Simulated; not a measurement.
# O2S2La2Cu2, a composed functional: a self-consistent calculation at fixed positions

Program: an electronic-structure code (development build), plane waves with its own PAW datasets. The cell matches entry 1532334 of the Crystallography Open Database, at 1.019 times its volume per atom.

## Input

Lengths are in Å, energies in eV and positions fractional. Keys for the starting density, mixing and convergence are left out.

```yaml
crystal:
  lattice:
    - [4.021194, 0.0, 0.0]
    - [0.0, 4.021194, 0.0]
    - [0.0, 0.0, 8.570594]
  atoms:
    - { symbol: O, position: [0.25, 0.75, 0.0] }
    - { symbol: O, position: [0.75, 0.25, 0.0] }
    - { symbol: S, position: [0.25, 0.25, 0.661] }
    - { symbol: S, position: [0.75, 0.75, 0.339] }
    - { symbol: La, position: [0.25, 0.25, 0.1478] }
    - { symbol: La, position: [0.75, 0.75, 0.8522] }
    - { symbol: Cu, position: [0.25, 0.75, 0.5] }
    - { symbol: Cu, position: [0.75, 0.25, 0.5] }
kpoints:
  mp_grid: { grid: [5, 5, 2], shift: [0.0, 0.0, 0.5] }
magnetization:
  spin_polarized: false
scf:
  occupations: { method: fermi_dirac, width: 0.0903 }
  lower_state_search: "off"
hamiltonian:
  pseudopotentials: { kind: paw }
  xc:
    exchange: { pbe: { weight: 1.0, kappa: 0.691, mu: 0.1453 } }
    correlation: lyp
basis:
  ecutwfc: 420
```

## Result

- Free energy: -28429.6504 eV per cell, -3553.7063 eV per atom (its zero depends on the PAW datasets)
- Energy extrapolated to zero smearing: -28429.6504 eV per cell
- Valence electrons: 84
- k-points at the start of the run: 6
- Spin: not polarised

Electrons near each atom are the smooth valence density's integral over a sphere (radii in Å: O 0.95, S 1.32, La 1.40, Cu 1.40). The spheres may overlap, only waves up to 11 Å⁻¹ are summed, and the values aren't ionic charges.

| Atom | Electrons |
|---|---|
| O 1 | 5.71 |
| O 2 | 5.71 |
| S 3 | 5.42 |
| S 4 | 5.42 |
| La 5 | 8.29 |
| La 6 | 8.29 |
| Cu 7 | 18.50 |
| Cu 8 | 18.50 |

Long-wave Fourier components of the smooth valence density, as its integral over the cell times exp(-iG·r), in electrons:

| h k l | d, Å | Re | Im |
|---|---|---|---|
| 0 0 1 | 8.571 | -19.3 | 0.00 |
| 0 0 2 | 4.285 | 36.5 | 0.00 |
| 0 1 1 | 3.640 | -2.61 | 0.00 |
| 0 1 -1 | 3.640 | 2.61 | 0.00 |
| 1 0 1 | 3.640 | -2.61 | 0.00 |
| 1 0 -1 | 3.640 | 2.61 | 0.00 |
| 0 1 2 | 2.932 | -12.0 | 0.00 |
| 0 1 -2 | 2.932 | 12.0 | 0.00 |
| 1 0 2 | 2.932 | -12.0 | 0.00 |
| 1 0 -2 | 2.932 | 12.0 | 0.00 |
| 0 0 3 | 2.857 | -21.8 | 0.00 |
| 1 1 0 | 2.843 | 25.1 | 0.00 |
| 1 -1 0 | 2.843 | -25.1 | 0.00 |
| 1 1 1 | 2.699 | -21.0 | 0.00 |

This state isn't known to be the ground state.
